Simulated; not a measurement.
# CaF6Pd, PBE: a self-consistent calculation at fixed positions

Program: an electronic-structure code (development build), plane waves with its own PAW datasets. The cell matches entry 1537399 of the Crystallography Open Database, at 1.003 times its volume per atom.

## Input

Lengths are in Å, energies in eV and positions fractional. Keys for the starting density, mixing and convergence are left out.

```yaml
crystal:
  lattice:
    - [2.597949, 4.499778, 0.0]
    - [-2.597949, 4.499778, 0.0]
    - [-2.597949, 1.499923, 4.868857]
  atoms:
    - { symbol: Ca, position: [0.5, 0.0, 0.5] }
    - { symbol: F, position: [0.249, 0.846, 0.79] }
    - { symbol: F, position: [0.905, 0.459, 0.79] }
    - { symbol: F, position: [0.636, 0.115, 0.79] }
    - { symbol: F, position: [0.751, 0.154, 0.21] }
    - { symbol: F, position: [0.095, 0.541, 0.21] }
    - { symbol: F, position: [0.364, 0.885, 0.21] }
    - { symbol: Pd, position: [0.0, 0.0, 0.0] }
kpoints:
  mp_grid: { grid: [4, 5, 4], shift: [0.0, 0.5, 0.0] }
magnetization:
  spin_polarized: false
scf:
  occupations: { method: fermi_dirac }
  lower_state_search: "off"
hamiltonian:
  pseudopotentials: { kind: paw }
  xc: pbe
basis:
  ecutwfc: 420
```

## Result

- Free energy: -13641.4104 eV per cell, -1705.1763 eV per atom (its zero depends on the PAW datasets)
- Energy extrapolated to zero smearing: -13641.4104 eV per cell
- Valence electrons: 70
- k-points at the start of the run: 42
- Spin: not polarised

Electrons near each atom are the smooth valence density's integral over a sphere (radii in Å: Ca 1.40, F 0.96, Pd 1.40). The spheres may overlap, only waves up to 11 Å⁻¹ are summed, and the values aren't ionic charges.

| Atom | Electrons |
|---|---|
| Ca 1 | 8.63 |
| F 2 | 6.72 |
| F 3 | 6.72 |
| F 4 | 6.72 |
| F 5 | 6.72 |
| F 6 | 6.72 |
| F 7 | 6.72 |
| Pd 8 | 18.30 |

Long-wave Fourier components of the smooth valence density, as its integral over the cell times exp(-iG·r), in electrons:

| h k l | d, Å | Re | Im |
|---|---|---|---|
| 0 0 1 | 4.869 | 16.7 | 0.00 |
| 1 1 0 | 4.300 | 9.00 | 0.00 |
| 1 0 0 | 4.300 | 9.00 | 0.00 |
| 0 1 1 | 4.300 | 9.00 | 0.00 |
| 0 1 0 | 3.831 | 24.0 | 0.00 |
| 1 0 -1 | 3.831 | 24.0 | 0.00 |
| 1 1 1 | 3.831 | 24.0 | 0.00 |
| 1 1 -1 | 2.836 | 13.3 | 0.00 |
| 0 1 2 | 2.836 | 13.3 | 0.00 |
| 1 0 1 | 2.836 | 13.3 | 0.00 |
| 1 2 1 | 2.598 | 0.71 | 0.00 |
| 1 -1 -1 | 2.598 | 0.71 | 0.00 |
| 2 1 0 | 2.598 | 0.71 | 0.00 |
| 0 1 -1 | 2.450 | 4.69 | 0.00 |

This state isn't known to be the ground state.
